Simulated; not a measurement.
# O8Ni2Mn4, BLYP +U: a self-consistent calculation at fixed positions

Program: an electronic-structure code (development build), plane waves with its own PAW datasets. The cell is strained, with displaced atoms. It was generated, and needn't be a real material.

## Input

Lengths are in Å, energies in eV and positions fractional. Keys for the starting density, mixing and convergence are left out.

```yaml
crystal:
  lattice:
    - [0.14672, 4.174724, 3.975057]
    - [4.127836, 0.012175, 4.109602]
    - [4.160174, 4.341607, -0.020163]
  atoms:
    - { symbol: O, position: [0.385686, 0.390042, 0.381592] }
    - { symbol: O, position: [0.40926, 0.863326, 0.855567] }
    - { symbol: O, position: [0.385983, 0.382867, 0.847224] }
    - { symbol: O, position: [0.861097, 0.411051, 0.868034] }
    - { symbol: O, position: [0.839553, 0.396006, 0.378597] }
    - { symbol: O, position: [0.863669, 0.866674, 0.872277] }
    - { symbol: O, position: [0.387962, 0.84768, 0.383792] }
    - { symbol: O, position: [0.846866, 0.858048, 0.417871] }
    - { symbol: Ni, position: [0.003972, 0.01362, 0.989658] }
    - { symbol: Ni, position: [0.25295, 0.247353, 0.247383] }
    - { symbol: Mn, position: [0.62056, 0.619991, 0.636522] }
    - { symbol: Mn, position: [0.135529, 0.625711, 0.621621] }
    - { symbol: Mn, position: [0.628279, 0.625536, 0.122627] }
    - { symbol: Mn, position: [0.632892, 0.121671, 0.613458] }
kpoints:
  mp_grid: { grid: [4, 4, 4], shift: [0.5, 0.0, 0.0] }
magnetization:
  spin_polarized: false
scf:
  occupations: { method: fermi_dirac }
  lower_state_search: "off"
hamiltonian:
  pseudopotentials: { kind: paw }
  xc: blyp
  hubbard:
    projectors: all-electron-ortho-atomic
    sites:
      - { species: Mn, l: d, u_eff: 4.67 }
      - { species: Ni, l: d, u_eff: 4.19 }
basis:
  ecutwfc: 420
```

## Result

- Free energy: -31853.3336 eV per cell, -2275.2381 eV per atom (its zero depends on the PAW datasets)
- Energy extrapolated to zero smearing: -31853.2721 eV per cell
- Valence electrons: 144
- k-points at the start of the run: 32
- Spin: not polarised

Electrons near each atom are the smooth valence density's integral over a sphere (radii in Å: O 0.95, Ni 1.38, Mn 1.40). The spheres may overlap, only waves up to 11 Å⁻¹ are summed, and the values aren't ionic charges.

| Atom | Electrons |
|---|---|
| O 1 | 5.76 |
| O 2 | 5.77 |
| O 3 | 5.75 |
| O 4 | 5.78 |
| O 5 | 5.75 |
| O 6 | 5.74 |
| O 7 | 5.76 |
| O 8 | 5.77 |
| Ni 9 | 17.93 |
| Ni 10 | 17.95 |
| Mn 11 | 15.50 |
| Mn 12 | 15.24 |
| Mn 13 | 15.35 |
| Mn 14 | 15.23 |

Eigenvalues of the Hubbard occupation matrices (for one spin):

- Ni 9 3d: 0.33 0.96 0.97 0.99 0.99
- Ni 10 3d: 0.33 0.96 0.96 0.99 0.99
- Mn 11 3d: 0.13 0.25 0.32 0.96 0.98
- Mn 12 3d: 0.15 0.25 0.30 0.98 0.98
- Mn 13 3d: 0.13 0.23 0.33 0.98 0.99
- Mn 14 3d: 0.12 0.26 0.30 0.97 0.99

Long-wave Fourier components of the smooth valence density, as its integral over the cell times exp(-iG·r), in electrons:

| h k l | d, Å | Re | Im |
|---|---|---|---|
| 0 0 1 | 4.837 | -4.59 | 5.81 |
| 1 1 1 | 4.812 | -4.65 | -5.01 |
| 0 1 0 | 4.795 | -5.23 | 4.18 |
| 1 0 0 | 4.588 | -6.15 | 4.94 |
| 1 0 1 | 4.247 | 1.09 | 0.64 |
| 0 1 1 | 4.067 | -1.92 | -0.72 |
| 1 1 0 | 4.049 | 0.36 | -1.94 |
| 1 1 2 | 3.004 | 27.3 | 3.25 |
| 0 1 -1 | 2.988 | 27.4 | -1.78 |
| 1 2 1 | 2.912 | 26.9 | -1.39 |
| 2 1 1 | 2.876 | 27.2 | 0.22 |
| 1 -1 0 | 2.875 | 27.5 | 1.37 |
| 1 0 -1 | 2.828 | 27.2 | -0.90 |
| 1 0 2 | 2.592 | 24.7 | 26.4 |

A later search on this cell and these settings reached a state 7.9 meV per atom lower, so the state above isn't the ground state.
